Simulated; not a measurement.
# Ca2Al2F10, r2SCAN: a self-consistent calculation at fixed positions

Program: an electronic-structure code (development build), plane waves with its own PAW datasets. The cell matches entry 1000300 of the Crystallography Open Database, at 0.969 times its volume per atom.

## Input

Lengths are in Å, energies in eV and positions fractional. Keys for the starting density, mixing and convergence are left out.

```yaml
crystal:
  lattice:
    - [4.31088407, 3.1257868, 0.0]
    - [4.31088407, -3.1257868, 0.0]
    - [3.07825426, 0.0, -6.5893288]
  atoms:
    - { symbol: Ca, position: [0.5424, 0.4576, 0.75] }
    - { symbol: Ca, position: [0.4576, 0.5424, 0.25] }
    - { symbol: Al, position: [0.0, 0.0, 0.0] }
    - { symbol: Al, position: [0.0, 0.0, 0.5] }
    - { symbol: F, position: [0.9422, 0.0578, 0.75] }
    - { symbol: F, position: [0.0578, 0.9422, 0.25] }
    - { symbol: F, position: [0.7283, 0.2945, 0.0263] }
    - { symbol: F, position: [0.7055, 0.2717, 0.4737] }
    - { symbol: F, position: [0.2717, 0.7055, 0.9737] }
    - { symbol: F, position: [0.2945, 0.7283, 0.5263] }
    - { symbol: F, position: [0.7611, 0.7967, 0.113] }
    - { symbol: F, position: [0.2033, 0.2389, 0.387] }
    - { symbol: F, position: [0.2389, 0.2033, 0.887] }
    - { symbol: F, position: [0.7967, 0.7611, 0.613] }
kpoints:
  mp_grid: { grid: [4, 4, 3], shift: [0.0, 0.0, 0.0] }
magnetization:
  spin_polarized: false
scf:
  occupations: { method: fermi_dirac }
  lower_state_search: "off"
hamiltonian:
  pseudopotentials: { kind: paw }
  xc: r2scan
basis:
  ecutwfc: 500
```

## Result

- Free energy: -12849.0075 eV per cell, -917.7863 eV per atom (its zero depends on the PAW datasets)
- Energy extrapolated to zero smearing: -12849.0075 eV per cell
- Valence electrons: 96
- k-points at the start of the run: 17
- Spin: not polarised

Electrons near each atom are the smooth valence density's integral over a sphere (radii in Å: Ca 1.40, Al 1.40, F 0.96). The spheres may overlap, only waves up to 11 Å⁻¹ are summed, and the values aren't ionic charges.

| Atom | Electrons |
|---|---|
| Ca 1 | 8.58 |
| Ca 2 | 8.58 |
| Al 3 | 5.05 |
| Al 4 | 5.05 |
| F 5 | 6.85 |
| F 6 | 6.85 |
| F 7 | 6.83 |
| F 8 | 6.83 |
| F 9 | 6.83 |
| F 10 | 6.83 |
| F 11 | 6.83 |
| F 12 | 6.83 |
| F 13 | 6.83 |
| F 14 | 6.83 |

Long-wave Fourier components of the smooth valence density, as its integral over the cell times exp(-iG·r), in electrons:

| h k l | d, Å | Re | Im |
|---|---|---|---|
| 0 1 0 | 4.881 | -0.46 | 0.00 |
| 1 0 0 | 4.881 | -0.46 | 0.00 |
| 0 1 1 | 4.538 | 4.26 | 0.00 |
| 1 0 1 | 4.538 | -4.26 | 0.00 |
| 1 1 0 | 3.906 | 28.6 | 0.00 |
| 0 1 -1 | 3.504 | -3.07 | 0.00 |
| 1 0 -1 | 3.504 | 3.07 | 0.00 |
| 1 1 2 | 3.299 | 3.04 | 0.00 |
| 0 0 2 | 3.295 | 2.93 | 0.00 |
| 0 1 2 | 3.143 | 19.9 | 0.00 |
| 1 0 2 | 3.143 | 19.9 | 0.00 |
| 1 -1 0 | 3.126 | 20.7 | 0.00 |
| 1 -1 1 | 2.824 | 0.02 | 0.00 |
| 1 -1 -1 | 2.824 | -0.02 | 0.00 |

This state isn't known to be the ground state.
